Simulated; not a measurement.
# C2N2Br2H10, r2SCAN: a self-consistent calculation at fixed positions

Program: an electronic-structure code (development build), plane waves with its own PAW datasets. The cell matches entry 2227485 of the Crystallography Open Database, at 1.033 times its volume per atom.

## Input

Lengths are in Å, energies in eV and positions fractional. Keys for the starting density, mixing and convergence are left out.

```yaml
crystal:
  lattice:
    - [7.65351958, 2.40552182, 0.0]
    - [7.65351958, -2.40552182, 0.0]
    - [0.95547703, 0.0, -4.77171475]
  atoms:
    - { symbol: C, position: [0.47174, 0.47174, 0.6484] }
    - { symbol: C, position: [0.52826, 0.52826, 0.3516] }
    - { symbol: "N", position: [0.3742, 0.3742, 0.6342] }
    - { symbol: "N", position: [0.6258, 0.6258, 0.3658] }
    - { symbol: Br, position: [0.1511, 0.1511, 0.82838] }
    - { symbol: Br, position: [0.8489, 0.8489, 0.17162] }
    - { symbol: H, position: [0.6475, 0.3155, 0.754] }
    - { symbol: H, position: [0.6845, 0.3525, 0.246] }
    - { symbol: H, position: [0.3525, 0.6845, 0.246] }
    - { symbol: H, position: [0.3155, 0.6475, 0.754] }
    - { symbol: H, position: [0.344, 0.344, 0.797] }
    - { symbol: H, position: [0.656, 0.656, 0.203] }
    - { symbol: H, position: [0.5059, 0.2119, 0.543] }
    - { symbol: H, position: [0.7881, 0.4941, 0.457] }
    - { symbol: H, position: [0.4941, 0.7881, 0.457] }
    - { symbol: H, position: [0.2119, 0.5059, 0.543] }
kpoints:
  mp_grid: { grid: [4, 4, 4], shift: [0.5, 0.5, 0.0] }
magnetization:
  spin_polarized: false
scf:
  occupations: { method: fermi_dirac, width: 0.0865 }
  lower_state_search: "off"
hamiltonian:
  pseudopotentials: { kind: paw }
  xc: r2scan
basis:
  ecutwfc: 500
```

## Result

- Free energy: -7019.0152 eV per cell, -438.6885 eV per atom (its zero depends on the PAW datasets)
- Energy extrapolated to zero smearing: -7019.0152 eV per cell
- Valence electrons: 42
- k-points at the start of the run: 22
- Spin: not polarised

Electrons near each atom are the smooth valence density's integral over a sphere (radii in Å: C 1.06, N 1.02, Br 1.40, H 0.66). The spheres may overlap, only waves up to 11 Å⁻¹ are summed, and the values aren't ionic charges.

| Atom | Electrons |
|---|---|
| C 1 | 4.91 |
| C 2 | 4.91 |
| N 3 | 6.09 |
| N 4 | 6.09 |
| Br 5 | 6.11 |
| Br 6 | 6.11 |
| H 7 | 1.04 |
| H 8 | 1.04 |
| H 9 | 1.04 |
| H 10 | 1.04 |
| H 11 | 1.38 |
| H 12 | 1.38 |
| H 13 | 1.23 |
| H 14 | 1.23 |
| H 15 | 1.23 |
| H 16 | 1.23 |

Long-wave Fourier components of the smooth valence density, as its integral over the cell times exp(-iG·r), in electrons:

| h k l | d, Å | Re | Im |
|---|---|---|---|
| 1 1 0 | 7.505 | 4.81 | 0.00 |
| 0 0 1 | 4.772 | -6.91 | 0.00 |
| 0 1 0 | 4.581 | -9.79 | 0.00 |
| 1 0 0 | 4.581 | -9.79 | 0.00 |
| 1 1 1 | 4.441 | -6.94 | 0.00 |
| 2 2 0 | 3.752 | -10.6 | 0.00 |
| 1 1 -1 | 3.710 | -0.75 | 0.00 |
| 1 2 0 | 3.468 | -5.13 | 0.00 |
| 2 1 0 | 3.468 | -5.13 | 0.00 |
| 0 1 1 | 3.408 | 20.5 | 0.00 |
| 1 0 1 | 3.408 | 20.5 | 0.00 |
| 2 2 1 | 3.279 | -4.45 | 0.00 |
| 0 1 -1 | 3.210 | -1.87 | 0.00 |
| 1 0 -1 | 3.210 | -1.87 | 0.00 |

This state isn't known to be the ground state.
